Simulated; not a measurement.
# Si3N, PBE: a self-consistent calculation at fixed positions

Program: an electronic-structure code (development build), plane waves with its own PAW datasets. The system is an isolated atom, molecule or cluster in a periodic box.

## Input

Lengths are in Å, energies in eV and positions fractional. Keys for the starting density, mixing and convergence are left out.

```yaml
crystal:
  lattice:
    - [13.363437, 0.0, 0.0]
    - [0.0, 12.551171, 0.0]
    - [0.0, 0.0, 12.575212]
  atoms:
    - { symbol: Si, position: [0.553346408, 0.416988885, 0.41619169] }
    - { symbol: "N", position: [0.520019597, 0.515509132, 0.508111647] }
    - { symbol: Si, position: [0.391643165, 0.525672358, 0.529973576] }
    - { symbol: Si, position: [0.608356835, 0.583011115, 0.58380831] }
kpoints:
  mp_grid: { grid: [1, 1, 1], shift: [0.0, 0.0, 0.0] }
magnetization:
  spin_polarized: false
scf:
  occupations: { method: fermi_dirac }
  lower_state_search: "off"
hamiltonian:
  pseudopotentials: { kind: paw }
  xc: pbe
basis:
  ecutwfc: 420
```

## Result

- Free energy: -2284.7180 eV per cell, -571.1795 eV per atom (its zero depends on the PAW datasets)
- Energy extrapolated to zero smearing: -2284.5552 eV per cell
- Valence electrons: 17
- k-points at the start of the run: 1
- Spin: not polarised

Electrons near each atom are the smooth valence density's integral over a sphere (radii in Å: Si 1.40, N 1.02). The spheres may overlap, only waves up to 11 Å⁻¹ are summed, and the values aren't ionic charges.

| Atom | Electrons |
|---|---|
| Si 1 | 3.33 |
| N 2 | 5.24 |
| Si 3 | 3.35 |
| Si 4 | 3.35 |

Long-wave Fourier components of the smooth valence density, as its integral over the cell times exp(-iG·r), in electrons:

| h k l | d, Å | Re | Im |
|---|---|---|---|
| 1 0 0 | 13.363 | -14.1 | 1.79 |
| 0 0 1 | 12.575 | -14.9 | 0.92 |
| 0 1 0 | 12.551 | -14.9 | 1.01 |
| 1 0 1 | 9.158 | 12.3 | -1.75 |
| 1 0 -1 | 9.158 | 12.6 | -0.85 |
| 1 1 0 | 9.149 | 12.2 | -1.88 |
| 1 -1 0 | 9.149 | 12.7 | -0.72 |
| 0 1 1 | 8.883 | 11.2 | -1.78 |
| 0 1 -1 | 8.883 | 15.2 | -0.08 |
| 1 1 1 | 7.398 | -9.23 | 1.29 |
| 1 1 -1 | 7.398 | -12.6 | 1.72 |
| 1 -1 1 | 7.398 | -12.7 | 1.48 |
| 1 -1 -1 | 7.398 | -9.77 | -0.77 |
| 2 0 0 | 6.682 | 7.96 | -2.87 |

This state isn't known to be the ground state.
